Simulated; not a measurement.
# Fe4O8H8, PBE +U: a self-consistent calculation at fixed positions

Program: an electronic-structure code (development build), plane waves with its own PAW datasets. The cell is a known structure type with other elements put in, at an estimated volume. It was generated, and needn't be a real material.

## Input

Lengths are in Å, energies in eV and positions fractional. Keys for the starting density, mixing and convergence are left out.

```yaml
crystal:
  lattice:
    - [6.16604228, 0.0, 0.0]
    - [1.54151057, -6.29157246, 0.0]
    - [0.0, 0.0, -3.89243972]
  atoms:
    - { symbol: Fe, position: [0.34315, 0.6274, 0.75], spin: 4.0 }
    - { symbol: Fe, position: [0.84315, 0.6274, 0.75], spin: 4.0 }
    - { symbol: Fe, position: [0.15685, 0.3726, 0.25], spin: -4.0 }
    - { symbol: Fe, position: [0.65685, 0.3726, 0.25], spin: -4.0 }
    - { symbol: O, position: [0.1421, 0.4316, 0.75] }
    - { symbol: O, position: [0.6421, 0.4316, 0.75] }
    - { symbol: O, position: [0.3579, 0.5684, 0.25] }
    - { symbol: O, position: [0.8579, 0.5684, 0.25] }
    - { symbol: O, position: [0.0362, 0.8552, 0.75] }
    - { symbol: O, position: [0.5362, 0.8552, 0.75] }
    - { symbol: O, position: [0.4638, 0.1448, 0.25] }
    - { symbol: O, position: [0.9638, 0.1448, 0.25] }
    - { symbol: H, position: [0.003291, 0.986836, 0.618251] }
    - { symbol: H, position: [0.503291, 0.986836, 0.618251] }
    - { symbol: H, position: [0.496709, 0.013164, 0.118251] }
    - { symbol: H, position: [0.996709, 0.013164, 0.118251] }
    - { symbol: H, position: [0.496709, 0.013164, 0.381749] }
    - { symbol: H, position: [0.996709, 0.013164, 0.381749] }
    - { symbol: H, position: [0.003291, 0.986836, 0.881749] }
    - { symbol: H, position: [0.503291, 0.986836, 0.881749] }
kpoints:
  mp_grid: { grid: [3, 3, 5], shift: [0.0, 0.5, 0.0] }
magnetization:
  spin_polarized: true
scf:
  occupations: { method: gaussian, width: 0.0648 }
hamiltonian:
  pseudopotentials: { kind: paw }
  xc: pbe
  hubbard:
    projectors: all-electron-ortho-atomic
    sites: [{ species: Fe, l: d, u: 2.13, j: 0.56 }]
basis:
  ecutwfc: 420
```

## Result

- Free energy: -22567.5684 eV per cell, -1128.3784 eV per atom (its zero depends on the PAW datasets)
- Energy extrapolated to zero smearing: -22567.5619 eV per cell
- Valence electrons: 120
- k-points at the start of the run: 15
- Spin: collinear
- Total spin moment of the cell: about 0.0 μB

Electrons near each atom are the smooth valence density's integral over a sphere (radii in Å: Fe 1.40, O 0.95, H 0.66). The spheres may overlap, only waves up to 11 Å⁻¹ are summed, and the values aren't ionic charges. The spin moments are the program's own, from other spheres that don't overlap.

| Atom | Electrons | Spin moment, μB |
|---|---|---|
| Fe 1 | 16.12 | 3.08 |
| Fe 2 | 16.12 | 3.08 |
| Fe 3 | 16.12 | -3.08 |
| Fe 4 | 16.12 | -3.08 |
| O 5 | 5.77 | -0.04 |
| O 6 | 5.77 | -0.04 |
| O 7 | 5.77 | 0.04 |
| O 8 | 5.77 | 0.04 |
| O 9 | 6.04 | 0.01 |
| O 10 | 6.04 | 0.01 |
| O 11 | 6.04 | -0.01 |
| O 12 | 6.04 | -0.01 |
| H 13 | 1.19 | 0.00 |
| H 14 | 1.19 | 0.00 |
| H 15 | 1.19 | 0.00 |
| H 16 | 1.19 | 0.00 |
| H 17 | 1.19 | 0.00 |
| H 18 | 1.19 | 0.00 |
| H 19 | 1.19 | 0.00 |
| H 20 | 1.19 | 0.00 |

Long-wave Fourier components of the smooth valence density, as its integral over the cell times exp(-iG·r), in electrons:

| h k l | d, Å | Re | Im |
|---|---|---|---|
| 0 1 0 | 6.292 | -41.1 | 0.00 |
| 0 1 1 | 3.310 | -41.3 | 0.00 |
| 0 1 -1 | 3.310 | 41.3 | 0.00 |
| 0 2 0 | 3.146 | 10.6 | 0.00 |
| 2 0 0 | 2.994 | -1.58 | 0.00 |
| 2 1 0 | 2.994 | -1.58 | 0.00 |
| 2 2 0 | 2.484 | 53.8 | 0.00 |
| 2 -1 0 | 2.484 | 53.8 | 0.00 |
| 0 2 1 | 2.447 | 12.8 | 0.00 |
| 0 2 -1 | 2.447 | -12.8 | 0.00 |
| 2 0 1 | 2.373 | -15.0 | 0.00 |
| 2 0 -1 | 2.373 | 15.0 | 0.00 |
| 2 1 1 | 2.373 | 15.0 | 0.00 |
| 2 1 -1 | 2.373 | -15.0 | 0.00 |

This state isn't known to be the ground state.
